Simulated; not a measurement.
# Ni2F4, r2SCAN: a self-consistent calculation at fixed positions

Program: an electronic-structure code (development build), plane waves with its own PAW datasets. The cell is a known structure type with other elements put in, at an estimated volume. It was generated, and needn't be a real material.

## Input

Lengths are in Å, energies in eV and positions fractional. Keys for the starting density, mixing and convergence are left out.

```yaml
crystal:
  lattice:
    - [4.53948464, 0.0, 0.0]
    - [0.0, 4.53948464, 0.0]
    - [0.0, 0.0, 2.98403784]
  atoms:
    - { symbol: Ni, position: [0.0, 0.0, 0.0], spin: 2.0 }
    - { symbol: Ni, position: [0.5, 0.5, 0.5], spin: -2.0 }
    - { symbol: F, position: [0.304, 0.304, 0.0] }
    - { symbol: F, position: [0.696, 0.696, 0.0] }
    - { symbol: F, position: [0.804, 0.196, 0.5] }
    - { symbol: F, position: [0.196, 0.804, 0.5] }
kpoints:
  mp_grid: { grid: [4, 4, 6], shift: [0.5, 0.5, 0.0] }
magnetization:
  spin_polarized: true
scf:
  occupations: { method: fermi_dirac }
hamiltonian:
  pseudopotentials: { kind: paw }
  xc: r2scan
basis:
  ecutwfc: 500
```

## Result

- Free energy: -14931.3760 eV per cell, -2488.5627 eV per atom (its zero depends on the PAW datasets)
- Energy extrapolated to zero smearing: -14931.3760 eV per cell
- Valence electrons: 64
- k-points at the start of the run: 24
- Spin: collinear
- Total spin moment of the cell: about 0.0 μB

Electrons near each atom are the smooth valence density's integral over a sphere (radii in Å: Ni 1.38, F 0.96). The spheres may overlap, only waves up to 11 Å⁻¹ are summed, and the values aren't ionic charges. The spin moments are the program's own, from other spheres that don't overlap.

| Atom | Electrons | Spin moment, μB |
|---|---|---|
| Ni 1 | 17.99 | 1.69 |
| Ni 2 | 17.99 | -1.69 |
| F 3 | 6.80 | -0.04 |
| F 4 | 6.80 | -0.04 |
| F 5 | 6.80 | 0.04 |
| F 6 | 6.80 | 0.04 |

Long-wave Fourier components of the smooth valence density, as its integral over the cell times exp(-iG·r), in electrons:

| h k l | d, Å | Re | Im |
|---|---|---|---|
| 1 1 0 | 3.210 | 30.1 | 0.00 |
| 1 -1 0 | 3.210 | 30.1 | 0.00 |
| 0 1 1 | 2.494 | 18.0 | 0.00 |
| 0 1 -1 | 2.494 | 18.0 | 0.00 |
| 1 0 1 | 2.494 | 18.0 | 0.00 |
| 1 0 -1 | 2.494 | 18.0 | 0.00 |
| 0 2 0 | 2.270 | 9.02 | 0.00 |
| 2 0 0 | 2.270 | 9.02 | 0.00 |
| 1 1 1 | 2.186 | -15.6 | 0.00 |
| 1 1 -1 | 2.186 | -15.6 | 0.00 |
| 1 -1 1 | 2.186 | 15.6 | 0.00 |
| 1 -1 -1 | 2.186 | 15.6 | 0.00 |
| 1 2 0 | 2.030 | 9.65 | 0.00 |
| 1 -2 0 | 2.030 | -9.65 | 0.00 |

This state isn't known to be the ground state.
